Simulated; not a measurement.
# P2Sr2Ag2, a composed functional: a self-consistent calculation at fixed positions

Program: an electronic-structure code (development build), plane waves with its own PAW datasets. The cell is strained, with displaced atoms. It was generated, and needn't be a real material.

## Input

Lengths are in Å, energies in eV and positions fractional. Keys for the starting density, mixing and convergence are left out.

```yaml
crystal:
  lattice:
    - [4.26461, -0.011861, 0.100663]
    - [-2.142577, 3.639737, 0.021127]
    - [0.187902, 0.154022, 7.986552]
  atoms:
    - { symbol: P, position: [0.326271, 0.692489, 0.242575] }
    - { symbol: P, position: [0.660301, 0.319713, 0.733525] }
    - { symbol: Sr, position: [0.003172, 0.987154, 0.002998] }
    - { symbol: Sr, position: [0.978586, 0.978292, 0.499758] }
    - { symbol: Ag, position: [0.322823, 0.671383, 0.747187] }
    - { symbol: Ag, position: [0.637056, 0.332734, 0.259996] }
kpoints:
  mp_grid: { grid: [3, 3, 2], shift: [0, 0, 0] }
magnetization:
  spin_polarized: false
scf:
  occupations: { method: fermi_dirac }
hamiltonian:
  pseudopotentials: { kind: paw }
  xc: { exchange: pbesol, correlation: pbesol, exx: { coeff: 0.243 } }
basis:
  ecutwfc: 420
```

## Result

The hybrid ran on the mesh above. Its free energy and density were then corrected to a 5×5×3 mesh, by adding the change that a PBEsol run showed between the two meshes.

- Free energy: -23599.6271 eV per cell, -3933.2712 eV per atom (its zero depends on the PAW datasets)
- Valence electrons: 68
- k-points at the start of the run: 10
- Spin: not polarised

Electrons near each atom are the smooth valence density's integral over a sphere (radii in Å: P 1.39, Sr 1.40, Ag 1.40). The spheres may overlap, only waves up to 11 Å⁻¹ are summed, and the values aren't ionic charges.

| Atom | Electrons |
|---|---|
| P 1 | 4.77 |
| P 2 | 4.76 |
| Sr 3 | 8.09 |
| Sr 4 | 8.13 |
| Ag 5 | 18.41 |
| Ag 6 | 18.41 |

Long-wave Fourier components of the smooth valence density, as the integral over the cell of the density times exp(-iG·r), in electrons:

| h k l | d, Å | Re | Im |
|---|---|---|---|
| 0 0 1 | 7.975 | -1.70 | -0.16 |
| 0 0 2 | 3.988 | -23.2 | 0.24 |
| 1 -1 0 | 3.687 | -4.91 | -2.70 |
| 1 0 0 | 3.664 | -6.91 | -1.44 |
| 0 1 0 | 3.632 | -4.59 | 1.50 |
| 1 0 1 | 3.409 | 19.4 | 1.01 |
| 1 -1 1 | 3.373 | -19.8 | -2.77 |
| 0 1 1 | 3.355 | -18.9 | 0.60 |
| 1 -1 -1 | 3.320 | 20.6 | 3.53 |
| 0 1 -1 | 3.257 | 19.9 | 0.52 |
| 1 0 -1 | 3.256 | -17.6 | -4.04 |
| 1 0 2 | 2.783 | 21.4 | 1.59 |
| 0 1 2 | 2.739 | 22.2 | 0.11 |
| 1 -1 2 | 2.736 | 22.2 | 1.01 |

This state isn't known to be the ground state.
